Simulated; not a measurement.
# Rh3Ho3In3, PBE: a self-consistent calculation at fixed positions

Program: an electronic-structure code (development build), plane waves with its own PAW datasets. The cell is strained, with displaced atoms. It was generated, and needn't be a real material.

## Input

Lengths are in Å, energies in eV and positions fractional. Keys for the starting density, mixing and convergence are left out.

```yaml
crystal:
  lattice:
    - [7.634076, 0.010311, 0.005479]
    - [-3.808109, 6.50745, 0.044036]
    - [0.002828, 0.027882, 3.975098]
  atoms:
    - { symbol: Rh, position: [0.359024, 0.667149, 0.068726] }
    - { symbol: Rh, position: [0.673045, 0.36249, 0.956131] }
    - { symbol: Ho, position: [0.458081, 0.017282, 0.483333] }
    - { symbol: Ho, position: [0.625503, 0.604395, 0.485857] }
    - { symbol: Ho, position: [0.977667, 0.357171, 0.449152] }
    - { symbol: In, position: [0.771273, 0.05862, 0.011555] }
    - { symbol: In, position: [0.301264, 0.255868, 0.00914] }
    - { symbol: In, position: [0.975792, 0.739217, 0.95859] }
    - { symbol: Rh, position: [0.000537, 0.966904, 0.484224] }
kpoints:
  mp_grid: { grid: [3, 3, 5], shift: [0.0, 0.5, 0.0] }
magnetization:
  spin_polarized: false
scf:
  occupations: { method: fermi_dirac }
  lower_state_search: "off"
hamiltonian:
  pseudopotentials: { kind: paw }
  xc: pbe
basis:
  ecutwfc: 420
```

## Result

- Free energy: -69956.5875 eV per cell, -7772.9542 eV per atom (its zero depends on the PAW datasets)
- Energy extrapolated to zero smearing: -69955.5495 eV per cell
- Valence electrons: 153
- k-points at the start of the run: 23
- Spin: not polarised

Electrons near each atom are the smooth valence density's integral over a sphere (radii in Å: Rh 1.40, Ho 1.40, In 1.40). The spheres may overlap, only waves up to 11 Å⁻¹ are summed, and the values aren't ionic charges.

| Atom | Electrons |
|---|---|
| Rh 1 | 16.10 |
| Rh 2 | 16.44 |
| Ho 3 | 18.98 |
| Ho 4 | 19.07 |
| Ho 5 | 19.03 |
| In 6 | 11.71 |
| In 7 | 11.58 |
| In 8 | 11.71 |
| Rh 9 | 16.33 |

Long-wave Fourier components of the smooth valence density, as its integral over the cell times exp(-iG·r), in electrons:

| h k l | d, Å | Re | Im |
|---|---|---|---|
| 1 0 0 | 6.594 | -5.13 | 15.0 |
| 1 -1 0 | 6.578 | 0.54 | -3.01 |
| 0 1 0 | 6.512 | -1.09 | -4.52 |
| 0 0 1 | 3.975 | -7.96 | -10.2 |
| 2 -1 0 | 3.817 | 15.5 | 8.16 |
| 1 1 0 | 3.778 | 9.90 | -13.7 |
| 1 -2 0 | 3.769 | -4.46 | -17.5 |
| 1 0 1 | 3.417 | -12.6 | -4.67 |
| 0 1 1 | 3.414 | -10.5 | -0.65 |
| 1 -1 -1 | 3.411 | -16.1 | -5.51 |
| 1 -1 1 | 3.393 | 8.83 | 0.10 |
| 1 0 -1 | 3.392 | -1.14 | -5.66 |
| 0 1 -1 | 3.372 | -12.7 | -2.43 |
| 2 0 0 | 3.297 | 22.4 | 8.13 |

This state isn't known to be the ground state.
